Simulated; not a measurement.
# NaH, PBE: a self-consistent calculation at fixed positions

Program: an electronic-structure code (development build), plane waves with its own PAW datasets. The cell matches entry 9008680 of the Crystallography Open Database, at 0.982 times its volume per atom.

## Input

Lengths are in Å, energies in eV and positions fractional. Keys for the starting density, mixing and convergence are left out.

```yaml
crystal:
  lattice:
    - [0.0, 2.425561, 2.425561]
    - [2.425561, 0.0, 2.425561]
    - [2.425561, 2.425561, 0.0]
  atoms:
    - { symbol: Na, position: [0.0, 0.0, 0.0] }
    - { symbol: H, position: [0.5, 0.5, 0.5] }
kpoints:
  mp_grid: { grid: [6, 6, 6], shift: [0.0, 0.0, 0.0] }
magnetization:
  spin_polarized: false
scf:
  occupations: { method: cold, width: 0.0109 }
  lower_state_search: "off"
hamiltonian:
  pseudopotentials: { kind: paw }
  xc: pbe
basis:
  ecutwfc: 420
```

## Result

- Free energy: -1502.6803 eV per cell, -751.3402 eV per atom (its zero depends on the PAW datasets)
- Energy extrapolated to zero smearing: -1502.6803 eV per cell
- Valence electrons: 10
- k-points at the start of the run: 16
- Spin: not polarised

Electrons near each atom are the smooth valence density's integral over a sphere (radii in Å: Na 1.40, H 0.66). The spheres may overlap, only waves up to 11 Å⁻¹ are summed, and the values aren't ionic charges.

| Atom | Electrons |
|---|---|
| Na 1 | 8.27 |
| H 2 | 0.62 |

Long-wave Fourier components of the smooth valence density, as its integral over the cell times exp(-iG·r), in electrons:

| h k l | d, Å | Re | Im |
|---|---|---|---|
| 0 0 1 | 2.801 | 5.70 | 0.00 |
| 0 1 0 | 2.801 | 5.70 | 0.00 |
| 1 0 0 | 2.801 | 5.70 | 0.00 |
| 1 1 1 | 2.801 | 5.70 | 0.00 |
| 0 1 1 | 2.426 | 6.68 | 0.00 |
| 1 0 1 | 2.426 | 6.68 | 0.00 |
| 1 1 0 | 2.426 | 6.68 | 0.00 |
| 1 2 1 | 1.715 | 4.99 | 0.00 |
| 2 1 1 | 1.715 | 4.99 | 0.00 |
| 0 1 -1 | 1.715 | 4.99 | 0.00 |
| 1 0 -1 | 1.715 | 4.99 | 0.00 |
| 1 1 2 | 1.715 | 4.99 | 0.00 |
| 1 -1 0 | 1.715 | 4.99 | 0.00 |
| 0 1 2 | 1.463 | 3.64 | 0.00 |

This state isn't known to be the ground state.
